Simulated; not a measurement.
# K2Cl2, r2SCAN: a self-consistent calculation at fixed positions

Program: an electronic-structure code (development build), plane waves with its own PAW datasets. The cell is strained, with displaced atoms. It was generated, and needn't be a real material.

## Input

Lengths are in Å, energies in eV and positions fractional. Keys for the starting density, mixing and convergence are left out.

```yaml
crystal:
  lattice:
    - [-3.213165, 6.091851, 3.251313]
    - [3.216004, 0.058137, 3.137879]
    - [3.14327, 2.945544, 0.13087]
  atoms:
    - { symbol: K, position: [0.997724, 0.983315, 0.010734] }
    - { symbol: K, position: [0.502016, 0.495711, 0.001129] }
    - { symbol: Cl, position: [0.238107, 0.743418, 0.49378] }
    - { symbol: Cl, position: [0.756023, 0.237849, 0.497356] }
kpoints:
  mp_grid: { grid: [3, 5, 5], shift: [0.5, 0.0, 0.5] }
magnetization:
  spin_polarized: false
scf:
  occupations: { method: fermi_dirac }
  lower_state_search: "off"
hamiltonian:
  pseudopotentials: { kind: paw }
  xc: r2scan
basis:
  ecutwfc: 500
```

## Result

- Free energy: -5260.8352 eV per cell, -1315.2088 eV per atom (its zero depends on the PAW datasets)
- Energy extrapolated to zero smearing: -5260.8352 eV per cell
- Valence electrons: 32
- k-points at the start of the run: 38
- Spin: not polarised

Electrons near each atom are the smooth valence density's integral over a sphere (radii in Å: K 1.40, Cl 1.28). The spheres may overlap, only waves up to 11 Å⁻¹ are summed, and the values aren't ionic charges.

| Atom | Electrons |
|---|---|
| K 1 | 7.86 |
| K 2 | 7.84 |
| Cl 3 | 6.25 |
| Cl 4 | 6.26 |

Long-wave Fourier components of the smooth valence density, as its integral over the cell times exp(-iG·r), in electrons:

| h k l | d, Å | Re | Im |
|---|---|---|---|
| 1 0 0 | 7.270 | 0.74 | 0.22 |
| 0 1 1 | 3.822 | -0.06 | 0.10 |
| 0 1 0 | 3.696 | 0.14 | 0.47 |
| 2 0 0 | 3.635 | 2.78 | -0.31 |
| 1 1 1 | 3.634 | 2.78 | -0.60 |
| 1 -1 0 | 3.538 | 2.78 | -0.40 |
| 1 0 1 | 3.535 | -0.60 | -0.22 |
| 0 0 1 | 3.430 | 2.82 | -0.66 |
| 1 -1 -1 | 3.178 | 18.4 | -0.82 |
| 1 1 0 | 3.096 | 17.8 | 1.27 |
| 2 0 1 | 2.976 | 17.0 | 0.10 |
| 2 1 1 | 2.877 | -0.70 | 0.26 |
| 2 -1 0 | 2.835 | -0.84 | -0.10 |
| 1 0 -1 | 2.797 | -0.29 | 0.42 |

This state isn't known to be the ground state.
